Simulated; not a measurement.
# Zn5As3, a composed functional: a self-consistent calculation at fixed positions

Program: an electronic-structure code (development build), plane waves with its own PAW datasets. The cell is a known structure type with other elements put in, then strained and with its atoms displaced. It was generated, and needn't be a real material.

## Input

Lengths are in Å, energies in eV and positions fractional. Keys for the starting density, mixing and convergence are left out.

```yaml
crystal:
  lattice:
    - [2.041988, 3.544008, -0.02887]
    - [-2.073811, 3.562381, -0.000664]
    - [-0.063492, -2.413593, 10.879302]
  atoms:
    - { symbol: Zn, position: [0.602665, 0.374687, 0.512639] }
    - { symbol: Zn, position: [0.030499, 0.146386, 0.275831] }
    - { symbol: Zn, position: [0.883493, 0.935147, 0.741427] }
    - { symbol: Zn, position: [0.28669, 0.327944, 0.916964] }
    - { symbol: Zn, position: [0.669815, 0.76902, 0.104291] }
    - { symbol: As, position: [0.282474, 0.169624, 0.659226] }
    - { symbol: As, position: [0.774955, 0.779901, 0.304386] }
    - { symbol: As, position: [0.080007, 0.043186, 0.998234] }
kpoints:
  mp_grid: { grid: [5, 5, 2], shift: [0.0, 0.5, 0.0] }
magnetization:
  spin_polarized: false
scf:
  occupations: { method: fermi_dirac }
  lower_state_search: "off"
hamiltonian:
  pseudopotentials: { kind: paw }
  xc: { exchange: { rpbe: 0.69, b88: 0.31 }, correlation: vwn5 }
basis:
  ecutwfc: 420
```

## Result

- Free energy: -31496.9157 eV per cell, -3937.1145 eV per atom (its zero depends on the PAW datasets)
- Energy extrapolated to zero smearing: -31496.8799 eV per cell
- Valence electrons: 105
- k-points at the start of the run: 26
- Spin: not polarised

Electrons near each atom are the smooth valence density's integral over a sphere (radii in Å: Zn 1.40, As 1.40). The spheres may overlap, only waves up to 11 Å⁻¹ are summed, and the values aren't ionic charges.

| Atom | Electrons |
|---|---|
| Zn 1 | 10.95 |
| Zn 2 | 11.47 |
| Zn 3 | 11.35 |
| Zn 4 | 11.42 |
| Zn 5 | 11.58 |
| As 6 | 14.19 |
| As 7 | 14.46 |
| As 8 | 14.45 |

Long-wave Fourier components of the smooth valence density, as its integral over the cell times exp(-iG·r), in electrons:

| h k l | d, Å | Re | Im |
|---|---|---|---|
| 0 0 1 | 10.868 | 6.95 | -1.51 |
| 0 0 2 | 5.434 | -4.64 | -3.88 |
| 0 0 3 | 3.623 | 25.5 | 9.79 |
| 0 1 0 | 3.557 | 22.6 | -10.9 |
| 1 1 -1 | 3.535 | 9.85 | -8.57 |
| 1 0 0 | 3.521 | 11.2 | 3.65 |
| 0 1 -1 | 3.487 | -8.39 | 3.93 |
| 1 0 -1 | 3.478 | -10.0 | -5.61 |
| 1 1 0 | 3.466 | -11.5 | -3.32 |
| 0 1 1 | 3.284 | 26.2 | 8.20 |
| 1 1 -2 | 3.267 | 25.2 | -10.9 |
| 1 0 1 | 3.234 | 29.8 | -13.9 |
| 1 0 -2 | 3.137 | -15.4 | -18.7 |
| 0 1 -2 | 3.125 | -16.0 | -5.70 |

This state isn't known to be the ground state.
